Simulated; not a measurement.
# KO6RhRb2, r2SCAN: a self-consistent calculation at fixed positions

Program: an electronic-structure code (development build), plane waves with its own PAW datasets. The cell is a known structure type with other elements put in, then strained and with its atoms displaced. It was generated, and needn't be a real material.

## Input

Lengths are in Å, energies in eV and positions fractional. Keys for the starting density, mixing and convergence are left out.

```yaml
crystal:
  lattice:
    - [-0.06139, 4.333217, 4.390033]
    - [4.298472, -0.032356, 4.360999]
    - [4.2004, 4.206111, 0.065716]
  atoms:
    - { symbol: K, position: [0.509603, 0.501717, 0.498789] }
    - { symbol: O, position: [0.768592, 0.222967, 0.228452] }
    - { symbol: O, position: [0.227913, 0.775739, 0.227524] }
    - { symbol: O, position: [0.223993, 0.77037, 0.781317] }
    - { symbol: O, position: [0.778783, 0.227026, 0.769972] }
    - { symbol: O, position: [0.227093, 0.219532, 0.778337] }
    - { symbol: O, position: [0.772501, 0.774663, 0.225624] }
    - { symbol: Rh, position: [0.004606, 0.991355, 0.998687] }
    - { symbol: Rb, position: [0.254107, 0.24667, 0.252607] }
    - { symbol: Rb, position: [0.759827, 0.743416, 0.750957] }
kpoints:
  mp_grid: { grid: [4, 4, 4], shift: [0.0, 0.0, 0.5] }
magnetization:
  spin_polarized: false
scf:
  occupations: { method: fermi_dirac }
  lower_state_search: "off"
hamiltonian:
  pseudopotentials: { kind: paw }
  xc: r2scan
basis:
  ecutwfc: 500
```

## Result

- Free energy: -17916.1881 eV per cell, -1791.6188 eV per atom (its zero depends on the PAW datasets)
- Energy extrapolated to zero smearing: -17915.9904 eV per cell
- Valence electrons: 80
- k-points at the start of the run: 32
- Spin: not polarised

Electrons near each atom are the smooth valence density's integral over a sphere (radii in Å: K 1.40, O 0.95, Rh 1.40, Rb 1.40). The spheres may overlap, only waves up to 11 Å⁻¹ are summed, and the values aren't ionic charges.

| Atom | Electrons |
|---|---|
| K 1 | 8.14 |
| O 2 | 5.50 |
| O 3 | 5.52 |
| O 4 | 5.55 |
| O 5 | 5.52 |
| O 6 | 5.50 |
| O 7 | 5.52 |
| Rh 8 | 16.99 |
| Rb 9 | 7.47 |
| Rb 10 | 7.47 |

Long-wave Fourier components of the smooth valence density, as its integral over the cell times exp(-iG·r), in electrons:

| h k l | d, Å | Re | Im |
|---|---|---|---|
| 1 0 0 | 5.052 | 11.8 | 0.04 |
| 0 1 0 | 5.007 | 11.7 | 0.85 |
| 1 1 1 | 4.955 | 11.7 | 0.90 |
| 0 0 1 | 4.856 | 11.5 | -0.02 |
| 1 1 0 | 4.342 | 18.7 | -0.03 |
| 1 0 1 | 4.283 | 18.6 | -0.02 |
| 0 1 1 | 4.278 | 18.6 | 0.69 |
| 1 -1 0 | 3.085 | 16.1 | -1.85 |
| 2 1 1 | 3.083 | 16.0 | -0.53 |
| 1 2 1 | 3.061 | 16.1 | -0.19 |
| 1 0 -1 | 3.033 | 15.8 | -1.85 |
| 0 1 -1 | 3.016 | 15.8 | 1.09 |
| 1 1 2 | 2.972 | 15.5 | 0.08 |
| 2 1 0 | 2.630 | 3.40 | 0.48 |

This state isn't known to be the ground state.
